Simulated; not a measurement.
# TmCl2, PBE +U with spin-orbit coupling: a self-consistent calculation at fixed positions

Program: an electronic-structure code (development build), plane waves with its own PAW datasets. The cell is a known structure type with other elements put in, at an estimated volume. It was generated, and needn't be a real material.

## Input

Lengths are in Å, energies in eV and positions fractional. Keys for the starting density, mixing and convergence are left out.

```yaml
crystal:
  lattice:
    - [0.0, 3.35673051, 3.35673051]
    - [3.35673051, 0.0, 3.35673051]
    - [3.35673051, 3.35673051, 0.0]
  atoms:
    - { symbol: Tm, position: [0.0, 0.0, 0.0] }
    - { symbol: Cl, position: [0.25, 0.25, 0.25] }
    - { symbol: Cl, position: [0.75, 0.75, 0.75] }
kpoints:
  mp_grid: { grid: [5, 5, 5], shift: [0.0, 0.0, 0.0] }
magnetization:
  noncollinear: true
  spin_orbit: true
scf:
  occupations: { method: fermi_dirac, width: 0.0259 }
hamiltonian:
  pseudopotentials: { kind: paw_fr }
  xc: pbe
  hubbard:
    projectors: all-electron-ortho-atomic
    sites: [{ species: Tm, l: f, u_eff: 6.34 }]
basis:
  ecutwfc: 420
```

## Result

- Free energy: -15090.3307 eV per cell, -5030.1102 eV per atom (its zero depends on the PAW datasets)
- Energy extrapolated to zero smearing: -15090.3129 eV per cell
- Valence electrons: 37
- k-points at the start of the run: 63 (the crystal's symmetry wasn't imposed)
- Spin: spinor wavefunctions, with every site's spin moment under 0.01 μB

Electrons near each atom are the smooth valence density's integral over a sphere (radii in Å: Tm 1.40, Cl 1.28). The spheres may overlap, only waves up to 11 Å⁻¹ are summed, and the values aren't ionic charges.

| Atom | Electrons |
|---|---|
| Tm 1 | 20.83 |
| Cl 2 | 6.28 |
| Cl 3 | 6.28 |

Eigenvalues of the Hubbard occupation matrices (spin and orbital together):

- Tm 1 4f: 0.49 0.49 1.00 1.00 1.00 1.00 1.00 1.00 1.00 1.00 1.00 1.00 1.00 1.00

Long-wave Fourier components of the smooth valence density, as the integral over the cell of the density times exp(-iG·r), in electrons:

| h k l | d, Å | Re | Im |
|---|---|---|---|
| 0 1 0 | 3.876 | 17.9 | 0.00 |
| 1 0 0 | 3.876 | 17.9 | 0.00 |
| 0 0 1 | 3.876 | 17.9 | 0.00 |
| 1 1 1 | 3.876 | 17.9 | 0.00 |
| 1 1 0 | 3.357 | 8.65 | 0.00 |
| 0 1 1 | 3.357 | 8.65 | 0.00 |
| 1 0 1 | 3.357 | 8.65 | 0.00 |
| 1 2 1 | 2.374 | 18.3 | 0.00 |
| 1 -1 0 | 2.374 | 18.3 | 0.00 |
| 2 1 1 | 2.374 | 18.3 | 0.00 |
| 0 1 -1 | 2.374 | 18.3 | 0.00 |
| 1 0 -1 | 2.374 | 18.3 | 0.00 |
| 1 1 2 | 2.374 | 18.3 | 0.00 |
| 1 2 0 | 2.024 | 11.9 | 0.00 |

A later search on this cell and these settings reached a lower state, so the state above isn't the ground state. An open f shell has many self-consistent states, and a run often ends in a higher one.
